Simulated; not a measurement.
# Na8O16Ir8, PBE: a self-consistent calculation at fixed positions

Program: an electronic-structure code (development build), plane waves with its own PAW datasets. The cell is disordered. It was generated, and needn't be a real material.

## Input

Lengths are in Å, energies in eV and positions fractional. Keys for the starting density, mixing and convergence are left out.

```yaml
crystal:
  lattice:
    - [6.764356, -1.367871, -0.18055]
    - [-1.651329, 8.160059, 0.137218]
    - [0.531632, -0.619787, 6.707153]
  atoms:
    - { symbol: Na, position: [0.328915, 0.317077, 0.621389] }
    - { symbol: Na, position: [0.467379, 0.188719, 0.273625] }
    - { symbol: Na, position: [0.281785, 0.875603, 0.729923] }
    - { symbol: Na, position: [0.933983, 0.592167, 0.715978] }
    - { symbol: Na, position: [0.20253, 0.500393, 0.930528] }
    - { symbol: Na, position: [0.067651, 0.763197, 0.091624] }
    - { symbol: Na, position: [0.774686, 0.413006, 0.03924] }
    - { symbol: Na, position: [0.660855, 0.084743, 0.558243] }
    - { symbol: O, position: [0.525023, 0.62556, 0.807306] }
    - { symbol: O, position: [0.696614, 0.328282, 0.725857] }
    - { symbol: O, position: [0.599757, 0.467034, 0.808846] }
    - { symbol: O, position: [0.409695, 0.33493, 0.935878] }
    - { symbol: O, position: [0.954806, 0.878579, 0.777815] }
    - { symbol: O, position: [0.173404, 0.590137, 0.455275] }
    - { symbol: O, position: [0.283195, 0.022002, 0.488495] }
    - { symbol: O, position: [0.592212, 0.871016, 0.757042] }
    - { symbol: O, position: [0.446553, 0.662318, 0.149514] }
    - { symbol: O, position: [0.421502, 0.642193, 0.449955] }
    - { symbol: O, position: [0.930647, 0.12525, 0.173311] }
    - { symbol: O, position: [0.691719, 0.54363, 0.33659] }
    - { symbol: O, position: [0.008653, 0.329786, 0.158729] }
    - { symbol: O, position: [0.026496, 0.711181, 0.426906] }
    - { symbol: O, position: [0.30456, 0.136124, 0.849228] }
    - { symbol: O, position: [0.634537, 0.849697, 0.978916] }
    - { symbol: Ir, position: [0.850014, 0.385161, 0.401715] }
    - { symbol: Ir, position: [0.999582, 0.023213, 0.532278] }
    - { symbol: Ir, position: [0.757429, 0.87727, 0.250559] }
    - { symbol: Ir, position: [0.588417, 0.074193, 0.946066] }
    - { symbol: Ir, position: [0.381464, 0.844462, 0.333931] }
    - { symbol: Ir, position: [0.969608, 0.160138, 0.872708] }
    - { symbol: Ir, position: [0.709371, 0.730553, 0.5628] }
    - { symbol: Ir, position: [0.303846, 0.422964, 0.267648] }
kpoints:
  mp_grid: { grid: [3, 3, 3], shift: [0.5, 0.0, 0.5] }
magnetization:
  spin_polarized: false
scf:
  occupations: { method: fermi_dirac }
  lower_state_search: "off"
hamiltonian:
  pseudopotentials: { kind: paw }
  xc: pbe
basis:
  ecutwfc: 420
```

## Result

- Free energy: -116392.2731 eV per cell, -3637.2585 eV per atom (its zero depends on the PAW datasets)
- Energy extrapolated to zero smearing: -116391.9420 eV per cell
- Valence electrons: 304
- k-points at the start of the run: 14
- Spin: not polarised

Electrons near each atom are the smooth valence density's integral over a sphere (radii in Å: Na 1.40, O 0.95, Ir 1.40). The spheres may overlap, only waves up to 11 Å⁻¹ are summed, and the values aren't ionic charges.

| Atom | Electrons |
|---|---|
| Na 1 | 8.78 |
| Na 2 | 8.89 |
| Na 3 | 8.88 |
| Na 4 | 8.92 |
| Na 5 | 8.79 |
| Na 6 | 8.48 |
| Na 7 | 8.86 |
| Na 8 | 9.01 |
| O 9 | 5.62 |
| O 10 | 5.60 |
| O 11 | 5.68 |
| O 12 | 5.56 |
| O 13 | 5.60 |
| O 14 | 5.63 |
| O 15 | 5.73 |
| O 16 | 5.73 |
| O 17 | 5.64 |
| O 18 | 5.79 |
| O 19 | 5.64 |
| O 20 | 5.58 |
| O 21 | 5.73 |
| O 22 | 5.55 |
| O 23 | 5.53 |
| O 24 | 5.63 |
| Ir 25 | 15.98 |
| Ir 26 | 16.26 |
| Ir 27 | 16.30 |
| Ir 28 | 16.13 |
| Ir 29 | 16.27 |
| Ir 30 | 16.06 |
| Ir 31 | 16.46 |
| Ir 32 | 16.09 |

Long-wave Fourier components of the smooth valence density, as its integral over the cell times exp(-iG·r), in electrons:

| h k l | d, Å | Re | Im |
|---|---|---|---|
| 0 1 0 | 7.654 | 9.86 | 4.81 |
| 0 0 1 | 6.725 | -18.0 | -3.98 |
| 1 0 0 | 6.356 | -8.80 | 19.7 |
| 1 -1 0 | 6.203 | 5.35 | 22.0 |
| 0 1 -1 | 5.230 | -8.05 | -38.9 |
| 0 1 1 | 4.890 | 6.74 | -9.66 |
| 1 -1 1 | 4.783 | 7.58 | 25.7 |
| 1 0 1 | 4.709 | -14.7 | 3.04 |
| 1 0 -1 | 4.535 | 1.14 | -2.09 |
| 1 -1 -1 | 4.364 | -24.8 | 2.07 |
| 1 1 0 | 4.164 | -2.36 | 1.26 |
| 1 -2 0 | 4.037 | 5.46 | 4.88 |
| 0 2 0 | 3.827 | 3.86 | 14.9 |
| 1 -2 1 | 3.617 | -26.3 | -1.33 |

This state isn't known to be the ground state.
